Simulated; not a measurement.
# F12Sn2Cu2, PBE +U: a self-consistent calculation at fixed positions

Program: an electronic-structure code (development build), plane waves with its own PAW datasets. The cell matches entry 8103869 of the Crystallography Open Database, at 1.005 times its volume per atom.

## Input

Lengths are in Å, energies in eV and positions fractional. Keys for the starting density, mixing and convergence are left out.

```yaml
crystal:
  lattice:
    - [5.28069236, -3.07454379, 4.2764833]
    - [-2.26817537, 4.58327154, 0.0]
    - [5.74429059, 3.07454379, -4.2764833]
  atoms:
    - { symbol: F, position: [0.3095, 0.118, 0.4385] }
    - { symbol: F, position: [0.8095, 0.118, 0.9385] }
    - { symbol: F, position: [0.1905, 0.882, 0.0615] }
    - { symbol: F, position: [0.6905, 0.882, 0.5615] }
    - { symbol: F, position: [0.0015, 0.876, 0.7355] }
    - { symbol: F, position: [0.5015, 0.876, 0.2355] }
    - { symbol: F, position: [0.4985, 0.124, 0.7645] }
    - { symbol: F, position: [0.9985, 0.124, 0.2645] }
    - { symbol: Sn, position: [0.0, 0.0, 0.5] }
    - { symbol: Sn, position: [0.5, 0.0, 0.0] }
    - { symbol: Cu, position: [0.0, 0.0, 0.0] }
    - { symbol: Cu, position: [0.5, 0.0, 0.5] }
    - { symbol: F, position: [0.307, 0.497, 0.943] }
    - { symbol: F, position: [0.807, 0.497, 0.443] }
    - { symbol: F, position: [0.193, 0.503, 0.557] }
    - { symbol: F, position: [0.693, 0.503, 0.057] }
kpoints:
  mp_grid: { grid: [4, 5, 3], shift: [0.5, 0.5, 0.5] }
magnetization:
  spin_polarized: true
scf:
  occupations: { method: fermi_dirac }
hamiltonian:
  pseudopotentials: { kind: paw }
  xc: pbe
  hubbard:
    projectors: all-electron-ortho-atomic
    sites: [{ species: Cu, l: d, u_eff: 4.44 }]
basis:
  ecutwfc: 420
```

## Result

- Free energy: -34997.8697 eV per cell, -2187.3669 eV per atom (its zero depends on the PAW datasets)
- Energy extrapolated to zero smearing: -34997.8697 eV per cell
- Valence electrons: 150
- k-points at the start of the run: 30
- Spin: collinear
- Total spin moment of the cell: about 2.0 μB

Electrons near each atom are the smooth valence density's integral over a sphere (radii in Å: F 0.96, Sn 1.40, Cu 1.40). The spheres may overlap, only waves up to 11 Å⁻¹ are summed, and the values aren't ionic charges. The spin moments are the program's own, from other spheres that don't overlap.

| Atom | Electrons | Spin moment, μB |
|---|---|---|
| F 1 | 6.75 | 0.04 |
| F 2 | 6.75 | 0.04 |
| F 3 | 6.75 | 0.04 |
| F 4 | 6.75 | 0.04 |
| F 5 | 6.75 | 0.01 |
| F 6 | 6.75 | 0.01 |
| F 7 | 6.75 | 0.01 |
| F 8 | 6.75 | 0.01 |
| Sn 9 | 12.99 | 0.00 |
| Sn 10 | 12.99 | 0.00 |
| Cu 11 | 18.65 | 0.81 |
| Cu 12 | 18.65 | 0.81 |
| F 13 | 6.75 | 0.04 |
| F 14 | 6.75 | 0.04 |
| F 15 | 6.75 | 0.04 |
| F 16 | 6.75 | 0.04 |

Long-wave Fourier components of the smooth valence density, as its integral over the cell times exp(-iG·r), in electrons:

| h k l | d, Å | Re | Im |
|---|---|---|---|
| 1 0 1 | 4.637 | 9.68 | 0.00 |
| 1 -1 -1 | 4.322 | 10.1 | 0.00 |
| 1 0 -1 | 4.277 | 10.5 | 0.00 |
| 1 -1 1 | 4.218 | 11.8 | 0.00 |
| 0 0 2 | 3.881 | 61.9 | 0.00 |
| 0 1 0 | 3.721 | 60.3 | 0.00 |
| 2 -1 0 | 3.719 | 60.0 | 0.00 |
| 0 1 2 | 2.798 | 36.2 | 0.00 |
| 2 -1 2 | 2.740 | 31.1 | 0.00 |
| 2 0 0 | 2.712 | 32.1 | 0.00 |
| 2 -1 -2 | 2.633 | 18.1 | 0.00 |
| 0 1 -2 | 2.587 | 10.2 | 0.00 |
| 2 -2 0 | 2.556 | 11.4 | 0.00 |
| 1 0 3 | 2.417 | 16.5 | 0.00 |

This state isn't known to be the ground state.
